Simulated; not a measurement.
# Cs3Cl5BrSc, r2SCAN with spin-orbit coupling: a self-consistent calculation at fixed positions

Program: an electronic-structure code (development build), plane waves with its own PAW datasets. The cell is a crystal's, with a point defect. It was generated, and needn't be a real material.

## Input

Lengths are in Å, energies in eV and positions fractional. Keys for the starting density, mixing and convergence are left out.

```yaml
crystal:
  lattice:
    - [-0.062726, 5.505583, 5.436025]
    - [5.381797, -0.067583, 5.440883]
    - [5.42986, 5.558504, -0.115646]
  atoms:
    - { symbol: Cs, position: [0.252571, 0.244455, 0.238785] }
    - { symbol: Cs, position: [0.72947, 0.761925, 0.759378] }
    - { symbol: Cs, position: [0.510747, 0.485209, 0.497849] }
    - { symbol: Cl, position: [0.243207, 0.769076, 0.734312] }
    - { symbol: Cl, position: [0.779246, 0.222411, 0.763253] }
    - { symbol: Cl, position: [0.776568, 0.236448, 0.221489] }
    - { symbol: Cl, position: [0.226549, 0.762014, 0.25494] }
    - { symbol: Cl, position: [0.760789, 0.75753, 0.238659] }
    - { symbol: Br, position: [0.217033, 0.23854, 0.769456] }
    - { symbol: Sc, position: [0.975142, 0.022032, 0.006424] }
kpoints:
  mp_grid: { grid: [3, 3, 3], shift: [0.0, 0.0, 0.0] }
magnetization:
  noncollinear: true
  spin_orbit: true
scf:
  occupations: { method: fermi_dirac }
hamiltonian:
  pseudopotentials: { kind: paw_fr }
  xc: r2scan
total_charge: -2
basis:
  ecutwfc: 500
```

## Result

- Free energy: -27370.8778 eV per cell, -2737.0878 eV per atom (its zero depends on the PAW datasets)
- Energy extrapolated to zero smearing: -27370.7395 eV per cell
- Valence electrons: 82
- k-points at the start of the run: 14
- Spin: spinor wavefunctions, with every site's spin moment under 0.01 μB

Electrons near each atom are the smooth valence density's integral over a sphere (radii in Å: Cs 1.40, Cl 1.28, Br 1.40, Sc 1.40). The spheres may overlap, only waves up to 11 Å⁻¹ are summed, and the values aren't ionic charges.

| Atom | Electrons |
|---|---|
| Cs 1 | 6.71 |
| Cs 2 | 6.71 |
| Cs 3 | 6.92 |
| Cl 4 | 6.29 |
| Cl 5 | 6.33 |
| Cl 6 | 6.37 |
| Cl 7 | 6.28 |
| Cl 8 | 6.30 |
| Br 9 | 6.27 |
| Sc 10 | 9.85 |

Long-wave Fourier components of the smooth valence density, as its integral over the cell times exp(-iG·r), in electrons:

| h k l | d, Å | Re | Im |
|---|---|---|---|
| 0 0 1 | 6.433 | 5.36 | -0.69 |
| 0 1 0 | 6.357 | 6.73 | -1.60 |
| 1 0 0 | 6.353 | 6.42 | 2.08 |
| 1 1 1 | 6.255 | 4.40 | -0.15 |
| 1 0 1 | 5.565 | 14.6 | 2.19 |
| 1 1 0 | 5.495 | 15.2 | -1.55 |
| 0 1 1 | 5.436 | 14.4 | -2.39 |
| 0 1 -1 | 3.953 | 12.5 | -3.41 |
| 1 0 -1 | 3.904 | 12.4 | 3.13 |
| 1 -1 0 | 3.894 | 11.2 | 3.70 |
| 1 1 2 | 3.883 | 11.3 | -0.63 |
| 2 1 1 | 3.868 | 12.5 | 1.17 |
| 1 2 1 | 3.826 | 12.0 | -1.16 |
| 1 0 2 | 3.368 | 1.34 | 0.30 |

A later search on this cell and these settings reached a state 21 meV per atom lower, so the state above isn't the ground state.
